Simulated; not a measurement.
# O6V2B2, PBE: a self-consistent calculation at fixed positions

Program: an electronic-structure code (development build), plane waves with its own PAW datasets. The cell matches entry 7209472 of the Crystallography Open Database, at 1.020 times its volume per atom.

## Input

Lengths are in Å, energies in eV and positions fractional. Keys for the starting density, mixing and convergence are left out.

```yaml
crystal:
  lattice:
    - [2.32562, 4.028087, 0.0]
    - [-2.32562, 4.028087, 0.0]
    - [-2.32562, 1.342692, 4.86861]
  atoms:
    - { symbol: O, position: [0.9497, 0.5, 0.75] }
    - { symbol: O, position: [0.5503, 0.1997, 0.75] }
    - { symbol: O, position: [0.25, 0.8003, 0.75] }
    - { symbol: O, position: [0.0503, 0.5, 0.25] }
    - { symbol: O, position: [0.4497, 0.8003, 0.25] }
    - { symbol: O, position: [0.75, 0.1997, 0.25] }
    - { symbol: V, position: [0.0, 0.0, 0.0] }
    - { symbol: V, position: [0.5, 0.0, 0.5] }
    - { symbol: B, position: [0.25, 0.5, 0.75] }
    - { symbol: B, position: [0.75, 0.5, 0.25] }
kpoints:
  mp_grid: { grid: [5, 5, 4], shift: [0.0, 0.5, 0.0] }
magnetization:
  spin_polarized: false
scf:
  occupations: { method: fermi_dirac }
  lower_state_search: "off"
hamiltonian:
  pseudopotentials: { kind: paw }
  xc: pbe
basis:
  ecutwfc: 420
```

## Result

- Free energy: -9548.0318 eV per cell, -954.8032 eV per atom (its zero depends on the PAW datasets)
- Energy extrapolated to zero smearing: -9547.8169 eV per cell
- Valence electrons: 68
- k-points at the start of the run: 33
- Spin: not polarised

Electrons near each atom are the smooth valence density's integral over a sphere (radii in Å: O 0.95, V 1.40, B 1.15). The spheres may overlap, only waves up to 11 Å⁻¹ are summed, and the values aren't ionic charges.

| Atom | Electrons |
|---|---|
| O 1 | 5.88 |
| O 2 | 5.88 |
| O 3 | 5.88 |
| O 4 | 5.88 |
| O 5 | 5.88 |
| O 6 | 5.88 |
| V 7 | 12.58 |
| V 8 | 12.58 |
| B 9 | 5.06 |
| B 10 | 5.06 |

Long-wave Fourier components of the smooth valence density, as its integral over the cell times exp(-iG·r), in electrons:

| h k l | d, Å | Re | Im |
|---|---|---|---|
| 0 1 0 | 3.527 | 11.6 | 0.00 |
| 1 0 -1 | 3.527 | 11.6 | 0.00 |
| 1 1 1 | 3.527 | 11.6 | 0.00 |
| 0 1 2 | 2.705 | 20.4 | 0.00 |
| 1 0 1 | 2.705 | 20.4 | 0.00 |
| 1 1 -1 | 2.705 | 20.4 | 0.00 |
| 0 0 2 | 2.434 | -10.6 | 0.00 |
| 1 2 1 | 2.326 | 4.33 | 0.00 |
| 1 -1 -1 | 2.326 | 4.33 | 0.00 |
| 2 1 0 | 2.326 | 4.33 | 0.00 |
| 1 2 0 | 2.099 | 16.2 | 0.00 |
| 1 2 2 | 2.099 | -16.2 | 0.00 |
| 1 -1 0 | 2.099 | -16.2 | 0.00 |
| 1 -1 -2 | 2.099 | 16.2 | 0.00 |

This state isn't known to be the ground state.
